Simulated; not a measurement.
# PtMnSb, PBE: a self-consistent calculation at fixed positions

Program: an electronic-structure code (development build), plane waves with its own PAW datasets. The cell is disordered. It was generated, and needn't be a real material.

## Input

Lengths are in Å, energies in eV and positions fractional. Keys for the starting density, mixing and convergence are left out.

```yaml
crystal:
  lattice:
    - [3.300364, 0.346764, 0.858849]
    - [-1.046945, 4.254958, 0.839625]
    - [0.028791, 0.087046, 4.614764]
  atoms:
    - { symbol: Pt, position: [0.288044, 0.700491, 0.021141] }
    - { symbol: Mn, position: [0.160315, 0.302869, 0.658053] }
    - { symbol: Sb, position: [0.693918, 0.930564, 0.398816] }
kpoints:
  mp_grid: { grid: [6, 4, 4], shift: [0.0, 0.0, 0.5] }
magnetization:
  spin_polarized: false
scf:
  occupations: { method: fermi_dirac }
  lower_state_search: "off"
hamiltonian:
  pseudopotentials: { kind: paw }
  xc: pbe
basis:
  ecutwfc: 420
```

## Result

- Free energy: -22903.9748 eV per cell, -7634.6583 eV per atom (its zero depends on the PAW datasets)
- Energy extrapolated to zero smearing: -22903.8487 eV per cell
- Valence electrons: 48
- k-points at the start of the run: 48
- Spin: not polarised

Electrons near each atom are the smooth valence density's integral over a sphere (radii in Å: Pt 1.40, Mn 1.40, Sb 1.40). The spheres may overlap, only waves up to 11 Å⁻¹ are summed, and the values aren't ionic charges.

| Atom | Electrons |
|---|---|
| Pt 1 | 16.82 |
| Mn 2 | 14.02 |
| Sb 3 | 13.05 |

Long-wave Fourier components of the smooth valence density, as its integral over the cell times exp(-iG·r), in electrons:

| h k l | d, Å | Re | Im |
|---|---|---|---|
| 0 0 1 | 4.334 | -1.92 | 1.80 |
| 0 1 0 | 4.322 | 1.87 | 6.36 |
| 0 1 1 | 3.498 | 3.97 | 6.24 |
| 1 0 0 | 3.277 | -0.26 | -11.7 |
| 1 0 1 | 3.063 | 7.86 | -5.71 |
| 1 -1 0 | 2.812 | -1.73 | 21.3 |
| 0 1 -1 | 2.754 | -18.3 | 18.4 |
| 1 1 1 | 2.538 | 23.1 | -8.03 |
| 1 -1 1 | 2.462 | -11.9 | 0.06 |
| 1 1 0 | 2.448 | -5.34 | 3.72 |
| 1 0 -1 | 2.318 | -11.4 | -14.4 |
| 1 -1 -1 | 2.268 | -8.92 | -10.0 |
| 0 0 2 | 2.167 | 5.66 | -3.22 |
| 0 2 0 | 2.161 | -8.13 | 5.69 |

This state isn't known to be the ground state.
